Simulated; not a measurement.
# Pt6Zn2, r2SCAN: a self-consistent calculation at fixed positions

Program: an electronic-structure code (development build), plane waves with its own PAW datasets. The cell is a crystal's, with a point defect. It was generated, and needn't be a real material.

## Input

Lengths are in Å, energies in eV and positions fractional. Keys for the starting density, mixing and convergence are left out.

```yaml
crystal:
  lattice:
    - [7.746603, -0.018122, 0.016605]
    - [-0.009061, 3.866177, -0.01834]
    - [0.008303, -0.01834, 3.862934]
  atoms:
    - { symbol: Pt, position: [0.001781, 0.514091, 0.501199] }
    - { symbol: Pt, position: [0.499743, 0.49208, 0.476874] }
    - { symbol: Pt, position: [0.213825, 0.928698, 0.548555] }
    - { symbol: Pt, position: [0.745468, 0.007623, 0.488557] }
    - { symbol: Pt, position: [0.272018, 0.537535, 0.084731] }
    - { symbol: Zn, position: [0.780256, 0.488255, 0.04507] }
    - { symbol: Zn, position: [0.977378, 0.998447, 0.926958] }
    - { symbol: Pt, position: [0.505924, 0.876807, 0.95172] }
kpoints:
  mp_grid: { grid: [3, 5, 5], shift: [0.0, 0.0, 0.0] }
magnetization:
  spin_polarized: false
scf:
  occupations: { method: fermi_dirac, width: 0.0192 }
  lower_state_search: "off"
hamiltonian:
  pseudopotentials: { kind: paw }
  xc: r2scan
basis:
  ecutwfc: 500
```

## Result

- Free energy: -81869.2355 eV per cell, -10233.6544 eV per atom (its zero depends on the PAW datasets)
- Energy extrapolated to zero smearing: -81869.2308 eV per cell
- Valence electrons: 132
- k-points at the start of the run: 38
- Spin: not polarised

Electrons near each atom are the smooth valence density's integral over a sphere (radii in Å: Pt 1.40, Zn 1.40). The spheres may overlap, only waves up to 11 Å⁻¹ are summed, and the values aren't ionic charges.

| Atom | Electrons |
|---|---|
| Pt 1 | 17.46 |
| Pt 2 | 17.48 |
| Pt 3 | 17.51 |
| Pt 4 | 17.24 |
| Pt 5 | 17.64 |
| Zn 6 | 11.70 |
| Zn 7 | 11.84 |
| Pt 8 | 17.55 |

Long-wave Fourier components of the smooth valence density, as its integral over the cell times exp(-iG·r), in electrons:

| h k l | d, Å | Re | Im |
|---|---|---|---|
| 1 0 0 | 7.747 | -2.31 | -2.94 |
| 2 0 0 | 3.873 | 2.09 | 2.05 |
| 0 1 0 | 3.866 | -4.57 | 17.2 |
| 0 0 1 | 3.863 | -10.3 | 0.02 |
| 1 -1 0 | 3.466 | -6.58 | 12.2 |
| 1 0 1 | 3.463 | -5.77 | 2.44 |
| 1 1 0 | 3.453 | 11.3 | 0.03 |
| 1 0 -1 | 3.451 | -5.97 | -4.44 |
| 0 1 -1 | 2.746 | 1.76 | -12.1 |
| 2 -1 0 | 2.743 | -8.36 | -10.5 |
| 2 0 1 | 2.741 | 2.33 | 21.4 |
| 2 1 0 | 2.730 | -4.30 | -5.87 |
| 2 0 -1 | 2.729 | -3.11 | 1.40 |
| 0 1 1 | 2.720 | -3.24 | 20.2 |

This state isn't known to be the ground state.
